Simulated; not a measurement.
# F2As2Se4, r2SCAN: a self-consistent calculation at fixed positions

Program: an electronic-structure code (development build), plane waves with its own PAW datasets. The cell is a known structure type with other elements put in, at an estimated volume. It was generated, and needn't be a real material.

## Input

Lengths are in Å, energies in eV and positions fractional. Keys for the starting density, mixing and convergence are left out.

```yaml
crystal:
  lattice:
    - [5.515805, 0.0, 0.0]
    - [-0.146701, 5.543242, 0.0]
    - [-0.08049, -0.265221, 5.535034]
  atoms:
    - { symbol: F, position: [0.28051, 0.71827, 0.05509] }
    - { symbol: F, position: [0.71949, 0.28173, 0.94491] }
    - { symbol: As, position: [0.19532, 0.25035, 0.46241] }
    - { symbol: As, position: [0.80468, 0.74965, 0.53759] }
    - { symbol: Se, position: [0.2405, 0.73007, 0.50507] }
    - { symbol: Se, position: [0.7595, 0.26993, 0.49493] }
    - { symbol: Se, position: [0.25594, 0.26957, 0.03252] }
    - { symbol: Se, position: [0.74406, 0.73043, 0.96748] }
kpoints:
  mp_grid: { grid: [3, 3, 3], shift: [0.0, 0.5, 0.5] }
magnetization:
  spin_polarized: false
scf:
  occupations: { method: fermi_dirac }
  lower_state_search: "off"
hamiltonian:
  pseudopotentials: { kind: paw }
  xc: r2scan
basis:
  ecutwfc: 500
```

## Result

- Free energy: -33254.6643 eV per cell, -4156.8330 eV per atom (its zero depends on the PAW datasets)
- Energy extrapolated to zero smearing: -33254.4759 eV per cell
- Valence electrons: 108
- k-points at the start of the run: 14
- Spin: not polarised

Electrons near each atom are the smooth valence density's integral over a sphere (radii in Å: F 0.96, As 1.40, Se 1.40). The spheres may overlap, only waves up to 11 Å⁻¹ are summed, and the values aren't ionic charges.

| Atom | Electrons |
|---|---|
| F 1 | 6.57 |
| F 2 | 6.57 |
| As 3 | 13.91 |
| As 4 | 13.91 |
| Se 5 | 14.86 |
| Se 6 | 14.86 |
| Se 7 | 14.65 |
| Se 8 | 14.65 |

Long-wave Fourier components of the smooth valence density, as its integral over the cell times exp(-iG·r), in electrons:

| h k l | d, Å | Re | Im |
|---|---|---|---|
| 0 1 0 | 5.537 | -9.54 | 0.00 |
| 0 0 1 | 5.535 | -13.3 | 0.00 |
| 1 0 0 | 5.513 | 6.88 | 0.00 |
| 0 1 -1 | 4.012 | 5.22 | 0.00 |
| 1 -1 0 | 3.961 | 10.1 | 0.00 |
| 1 0 -1 | 3.937 | 1.28 | 0.00 |
| 1 0 1 | 3.876 | -25.4 | 0.00 |
| 1 1 0 | 3.855 | -9.33 | 0.00 |
| 0 1 1 | 3.824 | -9.16 | 0.00 |
| 1 -1 1 | 3.257 | 19.1 | 0.00 |
| 1 1 -1 | 3.231 | -13.2 | 0.00 |
| 1 -1 -1 | 3.187 | 12.1 | 0.00 |
| 1 1 1 | 3.099 | -14.7 | 0.00 |
| 0 2 0 | 2.768 | -68.3 | 0.00 |

This state isn't known to be the ground state.
